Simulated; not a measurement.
# Hg2Co2Sn2, LDA: a self-consistent calculation at fixed positions

Program: an electronic-structure code (development build), plane waves with its own PAW datasets. The cell is a known structure type with other elements put in, at an estimated volume. It was generated, and needn't be a real material.

## Input

Lengths are in Å, energies in eV and positions fractional. Keys for the starting density, mixing and convergence are left out.

```yaml
crystal:
  lattice:
    - [4.384126, 0.0, 0.0]
    - [-2.192063, 3.796769, 0.0]
    - [0.0, 0.0, 8.765547]
  atoms:
    - { symbol: Hg, position: [0.3333, 0.6667, 0.25] }
    - { symbol: Hg, position: [0.6666, 0.3333, 0.75] }
    - { symbol: Co, position: [0.0, 0.0, 0.0] }
    - { symbol: Co, position: [0.0, 0.0, 0.5] }
    - { symbol: Sn, position: [0.3333, 0.6667, 0.75] }
    - { symbol: Sn, position: [0.6666, 0.3333, 0.25] }
kpoints:
  mp_grid: { grid: [5, 5, 2], shift: [0.0, 0.0, 0.0] }
magnetization:
  spin_polarized: false
scf:
  occupations: { method: fermi_dirac }
  lower_state_search: "off"
hamiltonian:
  pseudopotentials: { kind: paw }
  xc: lda
basis:
  ecutwfc: 420
```

## Result

- Free energy: -48920.8570 eV per cell, -8153.4762 eV per atom (its zero depends on the PAW datasets)
- Energy extrapolated to zero smearing: -48920.6008 eV per cell
- Valence electrons: 102
- k-points at the start of the run: 18
- Spin: not polarised

Electrons near each atom are the smooth valence density's integral over a sphere (radii in Å: Hg 1.40, Co 1.39, Sn 1.40). The spheres may overlap, only waves up to 11 Å⁻¹ are summed, and the values aren't ionic charges.

| Atom | Electrons |
|---|---|
| Hg 1 | 18.87 |
| Hg 2 | 18.87 |
| Co 3 | 15.93 |
| Co 4 | 15.93 |
| Sn 5 | 12.47 |
| Sn 6 | 12.47 |

Long-wave Fourier components of the smooth valence density, as its integral over the cell times exp(-iG·r), in electrons:

| h k l | d, Å | Re | Im |
|---|---|---|---|
| 0 0 2 | 4.383 | -23.4 | 0.00 |
| 0 1 0 | 3.797 | 3.43 | 0.00 |
| 1 0 0 | 3.797 | 3.42 | -0.01 |
| 1 -1 0 | 3.797 | 3.42 | -0.01 |
| 0 1 1 | 3.484 | 8.32 | 0.00 |
| 0 1 -1 | 3.484 | -8.32 | 0.00 |
| 1 0 1 | 3.484 | -8.32 | 0.00 |
| 1 0 -1 | 3.484 | 8.32 | 0.00 |
| 1 -1 1 | 3.484 | 8.32 | 0.00 |
| 1 -1 -1 | 3.484 | -8.32 | 0.00 |
| 0 1 2 | 2.870 | 44.3 | 0.00 |
| 0 1 -2 | 2.870 | 44.3 | 0.00 |
| 1 0 2 | 2.870 | 44.3 | 0.01 |
| 1 0 -2 | 2.870 | 44.3 | 0.01 |

This state isn't known to be the ground state.
